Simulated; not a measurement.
# MoAs6CoSr2, a composed functional: a self-consistent calculation at fixed positions

Program: an electronic-structure code (development build), plane waves with its own PAW datasets. The cell is a known structure type with other elements put in, at an estimated volume. It was generated, and needn't be a real material.

## Input

Lengths are in Å, energies in eV and positions fractional. Keys for the starting density, mixing and convergence are left out.

```yaml
crystal:
  lattice:
    - [0.0, 4.617774, 4.617774]
    - [4.617774, 0.0, 4.617774]
    - [4.617774, 4.617774, 0.0]
  atoms:
    - { symbol: Mo, position: [0.0, 0.0, 0.0] }
    - { symbol: As, position: [0.75, 0.25, 0.25] }
    - { symbol: As, position: [0.25, 0.75, 0.25] }
    - { symbol: As, position: [0.25, 0.75, 0.75] }
    - { symbol: As, position: [0.75, 0.25, 0.75] }
    - { symbol: As, position: [0.25, 0.25, 0.75] }
    - { symbol: As, position: [0.75, 0.75, 0.25] }
    - { symbol: Co, position: [0.5, 0.5, 0.5] }
    - { symbol: Sr, position: [0.25, 0.25, 0.25] }
    - { symbol: Sr, position: [0.75, 0.75, 0.75] }
kpoints:
  mp_grid: { grid: [2, 2, 2], shift: [0, 0, 0] }
magnetization:
  spin_polarized: false
scf:
  occupations: { method: fermi_dirac, width: 0.0261 }
hamiltonian:
  pseudopotentials: { kind: paw }
  xc: { preset: r2scan0, exx: 0.339 }
basis:
  ecutwfc: 500
```

## Result

The hybrid ran on the mesh above. Its free energy and density were then corrected to a 4×4×4 mesh, by adding the change that an r2SCAN run showed between the two meshes.

- Free energy: -46382.6597 eV per cell, -4638.2660 eV per atom (its zero depends on the PAW datasets)
- Valence electrons: 141
- k-points at the start of the run: 3
- Spin: not polarised

Electrons near each atom are the smooth valence density's integral over a sphere (radii in Å: Mo 1.40, As 1.40, Co 1.39, Sr 1.40). The spheres may overlap, only waves up to 11 Å⁻¹ are summed, and the values aren't ionic charges.

| Atom | Electrons |
|---|---|
| Mo 1 | 13.42 |
| As 2 | 14.30 |
| As 3 | 14.30 |
| As 4 | 14.30 |
| As 5 | 14.30 |
| As 6 | 14.30 |
| As 7 | 14.30 |
| Co 8 | 17.41 |
| Sr 9 | 8.02 |
| Sr 10 | 8.02 |

Long-wave Fourier components of the smooth valence density, as its integral over the cell times exp(-iG·r), in electrons:

| h k l | d, Å | Re | Im |
|---|---|---|---|
| 0 0 1 | 5.332 | -3.98 | 0.00 |
| 0 1 0 | 5.332 | -3.98 | 0.00 |
| 1 0 0 | 5.332 | -3.98 | 0.00 |
| 1 1 1 | 5.332 | -3.98 | 0.00 |
| 0 1 1 | 4.618 | 36.8 | 0.00 |
| 1 0 1 | 4.618 | 36.8 | 0.00 |
| 1 1 0 | 4.618 | 36.8 | 0.00 |
| 0 1 -1 | 3.265 | 10.3 | 0.00 |
| 1 0 -1 | 3.265 | 10.3 | 0.00 |
| 1 1 2 | 3.265 | 10.3 | 0.00 |
| 1 2 1 | 3.265 | 10.3 | 0.00 |
| 1 -1 0 | 3.265 | 10.3 | 0.00 |
| 2 1 1 | 3.265 | 10.3 | 0.00 |
| 0 1 2 | 2.785 | -5.18 | 0.00 |

This state isn't known to be the ground state.
